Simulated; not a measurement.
# W3Al6, r2SCAN: a self-consistent calculation at fixed positions

Program: an electronic-structure code (development build), plane waves with its own PAW datasets. The cell is strained, with displaced atoms. It was generated, and needn't be a real material.

## Input

Lengths are in Å, energies in eV and positions fractional. Keys for the starting density, mixing and convergence are left out.

```yaml
crystal:
  lattice:
    - [4.739575, -0.018867, 0.055243]
    - [-2.386127, 4.157863, -0.020781]
    - [0.076952, 0.011003, 6.836529]
  atoms:
    - { symbol: W, position: [0.504386, 0.515319, 0.172318] }
    - { symbol: W, position: [0.987183, 0.480993, 0.836161] }
    - { symbol: W, position: [0.504074, 0.999857, 0.496345] }
    - { symbol: Al, position: [0.834373, 0.168769, 0.175442] }
    - { symbol: Al, position: [0.665861, 0.829401, 0.833929] }
    - { symbol: Al, position: [0.812964, 0.662555, 0.494967] }
    - { symbol: Al, position: [0.15024, 0.828201, 0.163902] }
    - { symbol: Al, position: [0.313234, 0.152477, 0.837073] }
    - { symbol: Al, position: [0.163187, 0.33138, 0.502334] }
kpoints:
  mp_grid: { grid: [5, 4, 3], shift: [0.5, 0.5, 0.5] }
magnetization:
  spin_polarized: false
scf:
  occupations: { method: fermi_dirac }
  lower_state_search: "off"
hamiltonian:
  pseudopotentials: { kind: paw }
  xc: r2scan
basis:
  ecutwfc: 500
```

## Result

- Free energy: -34434.3105 eV per cell, -3826.0345 eV per atom (its zero depends on the PAW datasets)
- Energy extrapolated to zero smearing: -34434.2154 eV per cell
- Valence electrons: 60
- k-points at the start of the run: 30
- Spin: not polarised

Electrons near each atom are the smooth valence density's integral over a sphere (radii in Å: W 1.40, Al 1.40). The spheres may overlap, only waves up to 11 Å⁻¹ are summed, and the values aren't ionic charges.

| Atom | Electrons |
|---|---|
| W 1 | 12.54 |
| W 2 | 12.50 |
| W 3 | 12.52 |
| Al 4 | 2.59 |
| Al 5 | 2.51 |
| Al 6 | 2.56 |
| Al 7 | 2.54 |
| Al 8 | 2.50 |
| Al 9 | 2.57 |

Long-wave Fourier components of the smooth valence density, as its integral over the cell times exp(-iG·r), in electrons:

| h k l | d, Å | Re | Im |
|---|---|---|---|
| 0 0 1 | 6.835 | -0.21 | -0.72 |
| 0 1 0 | 4.148 | -8.44 | -0.16 |
| 1 -1 0 | 4.129 | -8.31 | 1.39 |
| 1 0 0 | 4.101 | -8.39 | 1.42 |
| 1 -1 1 | 3.563 | 7.58 | -13.3 |
| 0 1 1 | 3.552 | -13.8 | 0.07 |
| 1 0 1 | 3.550 | 8.15 | 13.9 |
| 0 1 -1 | 3.541 | -17.0 | -0.17 |
| 1 -1 -1 | 3.506 | 7.13 | 13.3 |
| 1 0 -1 | 3.483 | 8.45 | -13.5 |
| 0 0 2 | 3.418 | -0.28 | 0.97 |
| 1 -1 2 | 2.657 | -6.44 | -10.7 |
| 1 0 2 | 2.654 | -5.81 | 9.78 |
| 0 1 2 | 2.642 | 13.2 | 0.02 |

This state isn't known to be the ground state.
